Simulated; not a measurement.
# Li4Te2O6, PBE: a self-consistent calculation at fixed positions

Program: an electronic-structure code (development build), plane waves with its own PAW datasets. The cell is strained, with displaced atoms. It was generated, and needn't be a real material.

## Input

Lengths are in Å, energies in eV and positions fractional. Keys for the starting density, mixing and convergence are left out.

```yaml
crystal:
  lattice:
    - [4.908019, 0.001189, 0.000225]
    - [2.452886, -4.637366, -0.003831]
    - [1.274894, -0.010959, -13.252415]
  atoms:
    - { symbol: Li, position: [0.983163, 0.670663, 0.070629] }
    - { symbol: Li, position: [0.360949, 0.664001, 0.933601] }
    - { symbol: Li, position: [0.04648, 0.335381, 0.950463] }
    - { symbol: Li, position: [0.638462, 0.322814, 0.070595] }
    - { symbol: Te, position: [0.269228, 0.006209, 0.160586] }
    - { symbol: Te, position: [0.740109, 0.008996, 0.842677] }
    - { symbol: O, position: [0.305649, 0.7039, 0.087779] }
    - { symbol: O, position: [0.976505, 0.708895, 0.921818] }
    - { symbol: O, position: [0.665533, 0.296055, 0.918057] }
    - { symbol: O, position: [0.034775, 0.295557, 0.078529] }
    - { symbol: O, position: [0.618471, 0.008117, 0.135583] }
    - { symbol: O, position: [0.347245, 0.019436, 0.862227] }
kpoints:
  mp_grid: { grid: [4, 4, 2], shift: [0.5, 0.0, 0.0] }
magnetization:
  spin_polarized: false
scf:
  occupations: { method: fermi_dirac }
  lower_state_search: "off"
hamiltonian:
  pseudopotentials: { kind: paw }
  xc: pbe
basis:
  ecutwfc: 420
```

## Result

- Free energy: -18186.5219 eV per cell, -1515.5435 eV per atom (its zero depends on the PAW datasets)
- Energy extrapolated to zero smearing: -18186.5219 eV per cell
- Valence electrons: 80
- k-points at the start of the run: 16
- Spin: not polarised

Electrons near each atom are the smooth valence density's integral over a sphere (radii in Å: Li 1.40, Te 1.40, O 0.95). The spheres may overlap, only waves up to 11 Å⁻¹ are summed, and the values aren't ionic charges.

| Atom | Electrons |
|---|---|
| Li 1 | 4.41 |
| Li 2 | 4.08 |
| Li 3 | 4.38 |
| Li 4 | 3.94 |
| Te 5 | 15.47 |
| Te 6 | 15.29 |
| O 7 | 5.84 |
| O 8 | 5.84 |
| O 9 | 5.92 |
| O 10 | 5.88 |
| O 11 | 5.89 |
| O 12 | 5.71 |

Long-wave Fourier components of the smooth valence density, as its integral over the cell times exp(-iG·r), in electrons:

| h k l | d, Å | Re | Im |
|---|---|---|---|
| 0 0 1 | 13.252 | 55.8 | -0.67 |
| 0 0 2 | 6.626 | 5.87 | -0.55 |
| 0 1 0 | 4.638 | 24.7 | -2.10 |
| 0 0 3 | 4.418 | -28.8 | 0.12 |
| 0 1 1 | 4.380 | 11.1 | -1.29 |
| 0 1 -1 | 4.375 | 9.89 | -1.45 |
| 1 0 0 | 4.324 | -1.55 | -1.97 |
| 1 1 0 | 4.321 | -1.91 | 1.68 |
| 1 0 1 | 4.216 | -16.3 | -0.68 |
| 1 1 1 | 4.216 | -16.8 | 3.18 |
| 1 0 -1 | 4.012 | 18.0 | -1.80 |
| 1 1 -1 | 4.009 | 17.1 | 0.12 |
| 0 1 2 | 3.803 | -16.0 | 0.39 |
| 0 1 -2 | 3.797 | -17.1 | -0.35 |

This state isn't known to be the ground state.
